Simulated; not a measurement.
# Cu8Yb2S6, PBE: a self-consistent calculation at fixed positions

Program: an electronic-structure code (development build), plane waves with its own PAW datasets. The cell is a known structure type with other elements put in, then strained and with its atoms displaced. It was generated, and needn't be a real material.

## Input

Lengths are in Å, energies in eV and positions fractional. Keys for the starting density, mixing and convergence are left out.

```yaml
crystal:
  lattice:
    - [3.961259, -0.007626, 0.027893]
    - [1.993655, -6.741684, 0.037319]
    - [-0.071296, 0.034976, -9.91392]
  atoms:
    - { symbol: Cu, position: [0.114757, 0.795913, 0.467069] }
    - { symbol: Cu, position: [0.911363, 0.217248, 0.971653] }
    - { symbol: Cu, position: [0.891914, 0.207357, 0.532057] }
    - { symbol: Cu, position: [0.100478, 0.778818, 0.024278] }
    - { symbol: Yb, position: [0.234331, 0.512778, 0.752157] }
    - { symbol: Yb, position: [0.74209, 0.499007, 0.259734] }
    - { symbol: S, position: [0.070501, 0.851419, 0.248757] }
    - { symbol: S, position: [0.939799, 0.132891, 0.748661] }
    - { symbol: S, position: [0.626707, 0.703874, 0.546671] }
    - { symbol: S, position: [0.336023, 0.29862, 0.050714] }
    - { symbol: S, position: [0.352847, 0.309713, 0.443112] }
    - { symbol: S, position: [0.668717, 0.700037, 0.94504] }
    - { symbol: Cu, position: [0.484483, 0.021318, 0.624524] }
    - { symbol: Cu, position: [0.508489, 0.004621, 0.12968] }
    - { symbol: Cu, position: [0.518636, 0.977832, 0.373412] }
    - { symbol: Cu, position: [0.496019, 0.997592, 0.873639] }
kpoints:
  mp_grid: { grid: [5, 3, 2], shift: [0.0, 0.5, 0.5] }
magnetization:
  spin_polarized: false
scf:
  occupations: { method: fermi_dirac }
  lower_state_search: "off"
hamiltonian:
  pseudopotentials: { kind: paw }
  xc: pbe
basis:
  ecutwfc: 420
```

## Result

- Free energy: -86011.3878 eV per cell, -5375.7117 eV per atom (its zero depends on the PAW datasets)
- Energy extrapolated to zero smearing: -86011.3314 eV per cell
- Valence electrons: 236
- k-points at the start of the run: 15
- Spin: not polarised

Electrons near each atom are the smooth valence density's integral over a sphere (radii in Å: Cu 1.40, Yb 1.40, S 1.32). The spheres may overlap, only waves up to 11 Å⁻¹ are summed, and the values aren't ionic charges.

| Atom | Electrons |
|---|---|
| Cu 1 | 19.05 |
| Cu 2 | 18.97 |
| Cu 3 | 18.90 |
| Cu 4 | 18.95 |
| Yb 5 | 21.95 |
| Yb 6 | 21.93 |
| S 7 | 5.57 |
| S 8 | 5.55 |
| S 9 | 5.59 |
| S 10 | 5.67 |
| S 11 | 5.48 |
| S 12 | 5.67 |
| Cu 13 | 18.81 |
| Cu 14 | 18.77 |
| Cu 15 | 18.77 |
| Cu 16 | 18.82 |

Long-wave Fourier components of the smooth valence density, as its integral over the cell times exp(-iG·r), in electrons:

| h k l | d, Å | Re | Im |
|---|---|---|---|
| 0 0 1 | 9.913 | -1.27 | -0.23 |
| 0 1 0 | 6.738 | 44.3 | 1.89 |
| 0 1 -1 | 5.590 | -16.6 | -0.34 |
| 0 1 1 | 5.554 | 13.1 | 0.12 |
| 0 0 2 | 4.957 | 26.8 | 4.57 |
| 0 1 -2 | 4.006 | 48.9 | 1.59 |
| 0 1 2 | 3.979 | 34.1 | -4.09 |
| 1 1 0 | 3.804 | -16.1 | -0.39 |
| 1 0 0 | 3.796 | -13.6 | -1.13 |
| 1 1 -1 | 3.570 | 17.0 | 3.03 |
| 1 0 -1 | 3.559 | -22.4 | -5.09 |
| 1 1 1 | 3.533 | -25.6 | 1.30 |
| 1 0 1 | 3.531 | 29.2 | 2.02 |
| 0 2 0 | 3.369 | 29.4 | -2.79 |

This state isn't known to be the ground state.
